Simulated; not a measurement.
# VN2, r2SCAN with spin-orbit coupling: a self-consistent calculation at fixed positions

Program: an electronic-structure code (development build), plane waves with its own PAW datasets. The cell is a known structure type with other elements put in, at an estimated volume. It was generated, and needn't be a real material.

## Input

Lengths are in Å, energies in eV and positions fractional. Keys for the starting density, mixing and convergence are left out.

```yaml
crystal:
  lattice:
    - [0.0, 2.447903, 2.447903]
    - [2.447903, 0.0, 2.447903]
    - [2.447903, 2.447903, 0.0]
  atoms:
    - { symbol: V, position: [0.0, 0.0, 0.0], spin: 2, spin_axis: [0.70711, 0.70711, 0.0] }
    - { symbol: "N", position: [0.25, 0.25, 0.25] }
    - { symbol: "N", position: [0.75, 0.75, 0.75] }
kpoints:
  mp_grid: { grid: [6, 6, 6], shift: [0.0, 0.0, 0.0] }
magnetization:
  noncollinear: true
  spin_orbit: true
scf:
  occupations: { method: fermi_dirac }
hamiltonian:
  pseudopotentials: { kind: paw_fr }
  xc: r2scan
basis:
  ecutwfc: 500
```

## Result

- Free energy: -3684.9920 eV per cell, -1228.3307 eV per atom (its zero depends on the PAW datasets)
- Energy extrapolated to zero smearing: -3684.9838 eV per cell
- Valence electrons: 23
- k-points at the start of the run: 46
- Spin: spinor wavefunctions, with every site's spin moment under 0.01 μB

Electrons near each atom are the smooth valence density's integral over a sphere (radii in Å: V 1.40, N 1.02). The spheres may overlap, only waves up to 11 Å⁻¹ are summed, and the values aren't ionic charges.

| Atom | Electrons |
|---|---|
| V 1 | 12.60 |
| N 2 | 4.75 |
| N 3 | 4.75 |

Long-wave Fourier components of the smooth valence density, as its integral over the cell times exp(-iG·r), in electrons:

| h k l | d, Å | Re | Im |
|---|---|---|---|
| 0 0 1 | 2.827 | 7.83 | 0.00 |
| 0 1 0 | 2.827 | 7.83 | 0.00 |
| 1 0 0 | 2.827 | 7.83 | 0.00 |
| 1 1 1 | 2.827 | 7.83 | 0.00 |
| 0 1 1 | 2.448 | 1.40 | 0.00 |
| 1 0 1 | 2.448 | 1.40 | 0.00 |
| 1 1 0 | 2.448 | 1.40 | 0.00 |
| 0 1 -1 | 1.731 | 7.69 | 0.00 |
| 1 0 -1 | 1.731 | 7.69 | 0.00 |
| 1 1 2 | 1.731 | 7.69 | 0.00 |
| 1 2 1 | 1.731 | 7.69 | 0.00 |
| 1 -1 0 | 1.731 | 7.69 | 0.00 |
| 2 1 1 | 1.731 | 7.69 | 0.00 |
| 0 1 2 | 1.476 | 3.53 | 0.00 |

This state isn't known to be the ground state.
